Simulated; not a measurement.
# Ni2Te4, r2SCAN0: a self-consistent calculation at fixed positions

Program: an electronic-structure code (development build), plane waves with its own PAW datasets. The cell is a known structure type with other elements put in, at an estimated volume. It was generated, and needn't be a real material.

## Input

Lengths are in Å, energies in eV and positions fractional. Keys for the starting density, mixing and convergence are left out.

```yaml
crystal:
  lattice:
    - [5.263162, 0.0, 0.0]
    - [0.0, 6.370002, 0.0]
    - [0.0, 0.0, 3.990315]
  atoms:
    - { symbol: Ni, position: [0.0, 0.0, 0.0] }
    - { symbol: Ni, position: [0.5, 0.5, 0.5] }
    - { symbol: Te, position: [0.2181, 0.3676, 0.0] }
    - { symbol: Te, position: [0.7819, 0.6324, 0.0] }
    - { symbol: Te, position: [0.7181, 0.1324, 0.5] }
    - { symbol: Te, position: [0.2819, 0.8676, 0.5] }
kpoints:
  mp_grid: { grid: [2, 2, 3], shift: [0, 0, 0] }
magnetization:
  spin_polarized: false
scf:
  occupations: { method: fermi_dirac, width: 0.096 }
hamiltonian:
  pseudopotentials: { kind: paw }
  xc: r2scan0
basis:
  ecutwfc: 500
```

## Result

The hybrid ran on the mesh above. Its free energy and density were then corrected to a 4×3×5 mesh, by adding the change that an r2SCAN run showed between the two meshes.

- Free energy: -39664.3570 eV per cell, -6610.7262 eV per atom (its zero depends on the PAW datasets)
- Valence electrons: 100
- k-points at the start of the run: 8
- Spin: not polarised

Electrons near each atom are the smooth valence density's integral over a sphere (radii in Å: Ni 1.38, Te 1.40). The spheres may overlap, only waves up to 11 Å⁻¹ are summed, and the values aren't ionic charges.

| Atom | Electrons |
|---|---|
| Ni 1 | 17.75 |
| Ni 2 | 17.75 |
| Te 3 | 14.13 |
| Te 4 | 14.13 |
| Te 5 | 14.13 |
| Te 6 | 14.13 |

Long-wave Fourier components of the smooth valence density, as the integral over the cell of the density times exp(-iG·r), in electrons:

| h k l | d, Å | Re | Im |
|---|---|---|---|
| 1 1 0 | 4.057 | 24.5 | 0.00 |
| 1 -1 0 | 4.057 | 24.5 | 0.00 |
| 0 1 1 | 3.382 | 1.21 | 0.00 |
| 0 1 -1 | 3.382 | 1.21 | 0.00 |
| 0 2 0 | 3.185 | 24.5 | 0.00 |
| 1 0 1 | 3.180 | 36.0 | 0.00 |
| 1 0 -1 | 3.180 | 36.0 | 0.00 |
| 1 1 1 | 2.845 | -25.8 | 0.00 |
| 1 1 -1 | 2.845 | -25.8 | 0.00 |
| 1 -1 1 | 2.845 | 25.8 | 0.00 |
| 1 -1 -1 | 2.845 | 25.8 | 0.00 |
| 1 2 0 | 2.725 | 33.5 | 0.00 |
| 1 -2 0 | 2.725 | -33.5 | 0.00 |
| 2 0 0 | 2.632 | -5.10 | 0.00 |

This state isn't known to be the ground state. Spin polarisation was switched off, and a magnetic state may lie much lower.
